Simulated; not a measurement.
# Lu2I2Br2Rb2O2Fe, PBE +U: a self-consistent calculation at fixed positions

Program: an electronic-structure code (development build), plane waves with its own PAW datasets. The cell is a stack of two films. It was generated, and needn't be a real material.

## Input

Lengths are in Å, energies in eV and positions fractional. Keys for the starting density, mixing and convergence are left out.

```yaml
crystal:
  lattice:
    - [4.416594, -0.046645, -4.9e-05]
    - [-0.046645, 4.261573, -0.058024]
    - [-0.000201, -0.239273, 17.614088]
  atoms:
    - { symbol: Lu, position: [0.947133, 0.985893, 0.224767], spin: 0.0 }
    - { symbol: Lu, position: [0.457208, 0.527572, 0.367836], spin: 0.0 }
    - { symbol: I, position: [0.426523, 0.515647, 0.10978], spin: 0.0 }
    - { symbol: I, position: [0.974457, 0.0302, 0.480439], spin: 0.0 }
    - { symbol: Br, position: [0.961699, 0.518611, 0.289035], spin: 0.0 }
    - { symbol: Br, position: [0.458222, 0.054296, 0.287283], spin: 0.0 }
    - { symbol: Rb, position: [0.57516, 0.535088, 0.779553], spin: 0.0 }
    - { symbol: Rb, position: [0.046001, 0.036635, 0.925631], spin: 0.0 }
    - { symbol: O, position: [0.58194, 0.565537, 0.947531], spin: 0.0 }
    - { symbol: O, position: [0.100893, 0.069068, 0.764397], spin: 0.0 }
    - { symbol: Fe, position: [0.105032, 0.053282, 0.669632], spin: 4.0 }
kpoints:
  mp_grid: { grid: [4, 4, 1], shift: [0.0, 0.0, 0.0] }
magnetization:
  spin_polarized: true
scf:
  occupations: { method: fermi_dirac }
hamiltonian:
  pseudopotentials: { kind: paw }
  xc: pbe
  hubbard:
    projectors: all-electron-ortho-atomic
    sites: [{ species: Fe, l: d, u_eff: 1.62 }]
basis:
  ecutwfc: 420
```

## Result

- Free energy: -62204.3847 eV per cell, -5654.9441 eV per atom (its zero depends on the PAW datasets)
- Energy extrapolated to zero smearing: -62204.2684 eV per cell
- Valence electrons: 144
- k-points at the start of the run: 10
- Spin: collinear
- Total spin moment of the cell: about 3.1 μB

Electrons near each atom are the smooth valence density's integral over a sphere (radii in Å: Lu 1.40, I 1.40, Br 1.40, Rb 1.40, O 0.95, Fe 1.40). The spheres may overlap, only waves up to 11 Å⁻¹ are summed, and the values aren't ionic charges. The spin moments are the program's own, from other spheres that don't overlap.

| Atom | Electrons | Spin moment, μB |
|---|---|---|
| Lu 1 | 23.41 | 0.07 |
| Lu 2 | 23.15 | 0.08 |
| I 3 | 15.01 | -0.03 |
| I 4 | 15.04 | -0.01 |
| Br 5 | 6.69 | 0.01 |
| Br 6 | 6.65 | 0.01 |
| Rb 7 | 7.46 | -0.01 |
| Rb 8 | 7.46 | 0.00 |
| O 9 | 5.35 | -0.77 |
| O 10 | 5.66 | 0.14 |
| Fe 11 | 15.78 | 2.48 |

Eigenvalues of the Hubbard occupation matrices (spin up; spin down):

- Fe 11 3d: 0.86 0.99 0.99 1.00 1.00; 0.01 0.15 0.15 0.41 0.98

Long-wave Fourier components of the smooth valence density, as its integral over the cell times exp(-iG·r), in electrons:

| h k l | d, Å | Re | Im |
|---|---|---|---|
| 0 0 1 | 17.609 | -11.6 | -34.1 |
| 0 0 2 | 8.805 | -29.2 | 11.4 |
| 0 0 3 | 5.870 | 7.76 | -3.91 |
| 1 0 0 | 4.416 | 11.4 | -10.3 |
| 0 0 4 | 4.402 | 4.52 | 19.4 |
| 1 0 -1 | 4.284 | -17.0 | -7.32 |
| 1 0 1 | 4.283 | -3.93 | 13.9 |
| 0 1 0 | 4.260 | 12.2 | -1.34 |
| 0 1 -1 | 4.166 | -20.3 | -8.17 |
| 0 1 1 | 4.115 | -3.20 | 17.0 |
| 1 0 -2 | 3.948 | -5.54 | 20.1 |
| 1 0 2 | 3.946 | -17.5 | -17.3 |
| 0 1 -2 | 3.876 | -9.37 | 21.2 |
| 0 1 2 | 3.794 | -18.3 | -19.1 |

This state isn't known to be the ground state.
